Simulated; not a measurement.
# Bi, r2SCAN: a self-consistent calculation at fixed positions

Program: an electronic-structure code (development build), plane waves with its own PAW datasets. The cell is a known structure type with other elements put in, then strained and with its atoms displaced. It was generated, and needn't be a real material.

## Input

Lengths are in Å, energies in eV and positions fractional. Keys for the starting density, mixing and convergence are left out.

```yaml
crystal:
  lattice:
    - [-2.176257, 2.072764, 1.737859]
    - [2.207084, -2.043496, 1.739748]
    - [2.351992, 2.21923, -1.702381]
  atoms:
    - { symbol: Bi, position: [0.901853, 0.954745, 0.039388] }
kpoints:
  mp_grid: { grid: [7, 6, 6], shift: [0.5, 0.5, 0.5] }
magnetization:
  spin_polarized: false
scf:
  occupations: { method: fermi_dirac, width: 0.1458 }
  lower_state_search: "off"
hamiltonian:
  pseudopotentials: { kind: paw }
  xc: r2scan
basis:
  ecutwfc: 500
```

## Result

- Free energy: -12410.7849 eV per cell, -12410.7849 eV per atom (its zero depends on the PAW datasets)
- Energy extrapolated to zero smearing: -12410.7584 eV per cell
- Valence electrons: 15
- k-points at the start of the run: 126
- Spin: not polarised

Electrons near each atom are the smooth valence density's integral over a sphere (radii in Å: Bi 1.40). The spheres may overlap, only waves up to 11 Å⁻¹ are summed, and the values aren't ionic charges.

| Atom | Electrons |
|---|---|
| Bi 1 | 12.70 |

Long-wave Fourier components of the smooth valence density, as its integral over the cell times exp(-iG·r), in electrons:

| h k l | d, Å | Re | Im |
|---|---|---|---|
| 0 0 1 | 3.248 | 8.25 | -2.08 |
| 1 -1 0 | 3.001 | 7.42 | 2.56 |
| 0 1 0 | 2.784 | 6.92 | 2.02 |
| 1 0 -1 | 2.741 | 4.59 | 5.38 |
| 1 0 0 | 2.720 | 5.72 | 4.05 |
| 0 1 -1 | 2.679 | 5.92 | 3.48 |
| 1 -1 -1 | 2.274 | 4.55 | 2.98 |
| 1 -1 1 | 2.141 | 4.91 | 0.42 |
| 0 1 1 | 1.801 | 3.56 | 0.13 |
| 1 0 -2 | 1.766 | 1.51 | 3.06 |
| 1 0 1 | 1.749 | 3.11 | 1.20 |
| 1 1 -1 | 1.738 | 1.35 | 3.00 |
| 0 1 -2 | 1.717 | 2.27 | 2.24 |
| 1 -2 0 | 1.702 | 3.13 | 0.15 |

This state isn't known to be the ground state.
